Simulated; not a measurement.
# Ru4La2, PBE with spin-orbit coupling: a self-consistent calculation at fixed positions

Program: an electronic-structure code (development build), plane waves with its own PAW datasets. The cell is a known structure type with other elements put in, at an estimated volume. It was generated, and needn't be a real material.

## Input

Lengths are in Å, energies in eV and positions fractional. Keys for the starting density, mixing and convergence are left out.

```yaml
crystal:
  lattice:
    - [2.20163977, 3.81335628, 0.0]
    - [-2.20164077, 3.81335628, 3.85717687]
    - [4.40328054, 0.0, 3.85717687]
  atoms:
    - { symbol: Ru, position: [0.25, 0.4167, 0.0833], spin: 2, spin_axis: [0.75221, 0.0, 0.65892] }
    - { symbol: Ru, position: [0.75, 0.9167, 0.5833], spin: 2, spin_axis: [0.75221, 0.0, 0.65892] }
    - { symbol: Ru, position: [0.24995, 0.08335, 0.41665], spin: 2, spin_axis: [0.75221, 0.0, 0.65892] }
    - { symbol: Ru, position: [0.74995, 0.58335, 0.91665], spin: 2, spin_axis: [0.75221, 0.0, 0.65892] }
    - { symbol: La, position: [0.0, 0.0, 0.0] }
    - { symbol: La, position: [0.5, 0.5, 0.5] }
kpoints:
  mp_grid: { grid: [5, 4, 4], shift: [0.0, 0.5, 0.5] }
magnetization:
  noncollinear: true
  spin_orbit: true
scf:
  occupations: { method: cold, width: 0.1426 }
hamiltonian:
  pseudopotentials: { kind: paw_fr }
  xc: pbe
basis:
  ecutwfc: 420
```

## Result

- Free energy: -36030.7397 eV per cell, -6005.1233 eV per atom (its zero depends on the PAW datasets)
- Energy extrapolated to zero smearing: -36030.7373 eV per cell
- Valence electrons: 86
- k-points at the start of the run: 80
- Spin: spinor wavefunctions
- Total spin moment of the cell: about (0.6, 1.0, 0.3) μB

Electrons near each atom are the smooth valence density's integral over a sphere (radii in Å: Ru 1.40, La 1.40). The spheres may overlap, only waves up to 11 Å⁻¹ are summed, and the values aren't ionic charges. The spin moments are the program's own, under a smooth weight round each atom that overlaps its neighbours', so an atom can show some of a neighbour's spin and they needn't add up to the total.

| Atom | Electrons | Spin moment (x, y, z), μB |
|---|---|---|
| Ru 1 | 15.16 | 0.11, 0.20, 0.06 |
| Ru 2 | 15.16 | 0.11, 0.20, 0.06 |
| Ru 3 | 15.16 | 0.11, 0.20, 0.06 |
| Ru 4 | 15.16 | 0.11, 0.20, 0.06 |
| La 5 | 8.27 | 0.01, 0.01, 0.00 |
| La 6 | 8.27 | 0.01, 0.01, 0.00 |

Long-wave Fourier components of the smooth valence density, as its integral over the cell times exp(-iG·r), in electrons:

| h k l | d, Å | Re | Im |
|---|---|---|---|
| 0 1 1 | 3.857 | -35.0 | 0.00 |
| 1 1 0 | 3.813 | -11.8 | 0.00 |
| 0 1 -1 | 3.813 | -11.8 | 0.01 |
| 1 0 1 | 3.813 | -11.8 | -0.01 |
| 1 2 1 | 2.712 | 24.0 | 0.00 |
| 1 0 -1 | 2.712 | 24.0 | 0.00 |
| 0 0 2 | 2.712 | 24.0 | 0.01 |
| 0 2 0 | 2.712 | 24.0 | -0.01 |
| 1 1 2 | 2.712 | 24.0 | 0.01 |
| 1 -1 0 | 2.712 | 24.0 | 0.01 |
| 1 2 -1 | 2.202 | 30.7 | -0.01 |
| 2 1 1 | 2.202 | 30.7 | 0.01 |
| 1 -1 2 | 2.202 | 30.7 | 0.02 |
| 0 2 2 | 1.929 | 24.0 | 0.00 |

This state isn't known to be the ground state.
